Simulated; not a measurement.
# O6Si2Rb2Na4, r2SCAN: a self-consistent calculation at fixed positions

Program: an electronic-structure code (development build), plane waves with its own PAW datasets. The cell is a known structure type with other elements put in, then strained and with its atoms displaced. It was generated, and needn't be a real material.

## Input

Lengths are in Å, energies in eV and positions fractional. Keys for the starting density, mixing and convergence are left out.

```yaml
crystal:
  lattice:
    - [6.27538, -0.030536, 0.238937]
    - [-0.028261, 6.028392, 0.143502]
    - [0.213667, 0.138654, 5.704867]
  atoms:
    - { symbol: O, position: [0.288473, 0.967987, 0.641349] }
    - { symbol: O, position: [0.231357, 0.539413, 0.636519] }
    - { symbol: O, position: [0.727006, 0.038583, 0.358669] }
    - { symbol: O, position: [0.729047, 0.481633, 0.36681] }
    - { symbol: Si, position: [0.250884, 0.739977, 0.76506] }
    - { symbol: Si, position: [0.725571, 0.271547, 0.205849] }
    - { symbol: O, position: [0.229321, 0.795769, 0.047419] }
    - { symbol: O, position: [0.743204, 0.27503, 0.963389] }
    - { symbol: Rb, position: [0.727507, 0.743323, 0.824693] }
    - { symbol: Rb, position: [0.23102, 0.222031, 0.138222] }
    - { symbol: Na, position: [0.492745, 0.734931, 0.349596] }
    - { symbol: Na, position: [0.023262, 0.774152, 0.349838] }
    - { symbol: Na, position: [0.969599, 0.284803, 0.641623] }
    - { symbol: Na, position: [0.501718, 0.237551, 0.652836] }
kpoints:
  mp_grid: { grid: [3, 3, 3], shift: [0.0, 0.0, 0.0] }
magnetization:
  spin_polarized: false
scf:
  occupations: { method: cold, width: 0.0679 }
  lower_state_search: "off"
hamiltonian:
  pseudopotentials: { kind: paw }
  xc: r2scan
basis:
  ecutwfc: 500
```

## Result

- Free energy: -17206.9852 eV per cell, -1229.0704 eV per atom (its zero depends on the PAW datasets)
- Energy extrapolated to zero smearing: -17206.9841 eV per cell
- Valence electrons: 98
- k-points at the start of the run: 14
- Spin: not polarised

Electrons near each atom are the smooth valence density's integral over a sphere (radii in Å: O 0.95, Si 1.40, Rb 1.40, Na 1.40). The spheres may overlap, only waves up to 11 Å⁻¹ are summed, and the values aren't ionic charges.

| Atom | Electrons |
|---|---|
| O 1 | 5.89 |
| O 2 | 5.94 |
| O 3 | 5.80 |
| O 4 | 5.83 |
| Si 5 | 7.59 |
| Si 6 | 7.80 |
| O 7 | 5.79 |
| O 8 | 6.02 |
| Rb 9 | 7.52 |
| Rb 10 | 7.52 |
| Na 11 | 8.50 |
| Na 12 | 8.49 |
| Na 13 | 8.42 |
| Na 14 | 8.49 |

Long-wave Fourier components of the smooth valence density, as its integral over the cell times exp(-iG·r), in electrons:

| h k l | d, Å | Re | Im |
|---|---|---|---|
| 1 0 0 | 6.262 | -2.68 | 0.13 |
| 0 1 0 | 6.023 | 0.44 | 0.64 |
| 0 0 1 | 5.688 | -14.2 | 0.43 |
| 1 0 1 | 4.378 | 6.81 | -1.96 |
| 1 -1 0 | 4.368 | -11.8 | -4.37 |
| 1 1 0 | 4.314 | 8.14 | -4.25 |
| 0 1 1 | 4.239 | 11.8 | -4.32 |
| 1 0 -1 | 4.060 | -3.59 | 0.02 |
| 0 1 -1 | 4.038 | -8.39 | 0.80 |
| 1 1 1 | 3.591 | 1.55 | -7.12 |
| 1 -1 1 | 3.494 | 0.44 | -6.63 |
| 1 -1 -1 | 3.435 | 2.19 | 1.13 |
| 1 1 -1 | 3.302 | 2.53 | 2.85 |
| 2 0 0 | 3.131 | -11.2 | -4.56 |

This state isn't known to be the ground state.
